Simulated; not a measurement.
# CaF6Ti, LDA with spin-orbit coupling: a self-consistent calculation at fixed positions

Program: an electronic-structure code (development build), plane waves with its own PAW datasets. The cell matches entry 1533036 of the Crystallography Open Database, at 1.038 times its volume per atom.

## Input

Lengths are in Å, energies in eV and positions fractional. Keys for the starting density, mixing and convergence are left out.

```yaml
crystal:
  lattice:
    - [2.92120837, 1.68655618, 4.7703115]
    - [-2.92120837, 1.68655618, 4.7703115]
    - [0.0, -3.37312249, 4.7703115]
  atoms:
    - { symbol: Ca, position: [0.5, 0.5, 0.5] }
    - { symbol: F, position: [0.234, 0.724, 0.234] }
    - { symbol: F, position: [0.234, 0.234, 0.724] }
    - { symbol: F, position: [0.724, 0.234, 0.234] }
    - { symbol: F, position: [0.766, 0.276, 0.766] }
    - { symbol: F, position: [0.276, 0.766, 0.766] }
    - { symbol: F, position: [0.766, 0.766, 0.276] }
    - { symbol: Ti, position: [0.0, 0.0, 0.0], spin: 1, spin_axis: [0.0, -0.57735, 0.8165] }
kpoints:
  mp_grid: { grid: [4, 4, 4], shift: [0.0, 0.0, 0.0] }
magnetization:
  noncollinear: true
  spin_orbit: true
scf:
  occupations: { method: fermi_dirac }
hamiltonian:
  pseudopotentials: { kind: paw_fr }
  xc: lda
basis:
  ecutwfc: 420
```

## Result

- Free energy: -8996.7316 eV per cell, -1124.5915 eV per atom (its zero depends on the PAW datasets)
- Energy extrapolated to zero smearing: -8996.7316 eV per cell
- Valence electrons: 64
- k-points at the start of the run: 24
- Spin: spinor wavefunctions, with every site's spin moment under 0.01 μB

Electrons near each atom are the smooth valence density's integral over a sphere (radii in Å: Ca 1.40, F 0.96, Ti 1.40). The spheres may overlap, only waves up to 11 Å⁻¹ are summed, and the values aren't ionic charges.

| Atom | Electrons |
|---|---|
| Ca 1 | 8.67 |
| F 2 | 6.68 |
| F 3 | 6.68 |
| F 4 | 6.68 |
| F 5 | 6.68 |
| F 6 | 6.68 |
| F 7 | 6.68 |
| Ti 8 | 11.60 |

Long-wave Fourier components of the smooth valence density, as the integral over the cell of the density times exp(-iG·r), in electrons:

| h k l | d, Å | Re | Im |
|---|---|---|---|
| 0 1 0 | 4.770 | 2.14 | 0.00 |
| 1 0 0 | 4.770 | 2.14 | 0.00 |
| 0 0 1 | 4.770 | 2.14 | 0.00 |
| 1 1 1 | 4.770 | 15.6 | 0.00 |
| 0 1 1 | 4.131 | 27.3 | 0.00 |
| 1 0 1 | 4.131 | 27.3 | 0.00 |
| 1 1 0 | 4.131 | 27.3 | 0.00 |
| 1 -1 0 | 2.921 | 1.61 | 0.00 |
| 1 1 2 | 2.921 | 2.47 | 0.00 |
| 0 1 -1 | 2.921 | 1.61 | 0.00 |
| 1 0 -1 | 2.921 | 1.61 | 0.00 |
| 1 2 1 | 2.921 | 2.47 | 0.00 |
| 2 1 1 | 2.921 | 2.47 | 0.00 |
| 1 -1 1 | 2.491 | -2.28 | 0.00 |

This state isn't known to be the ground state.
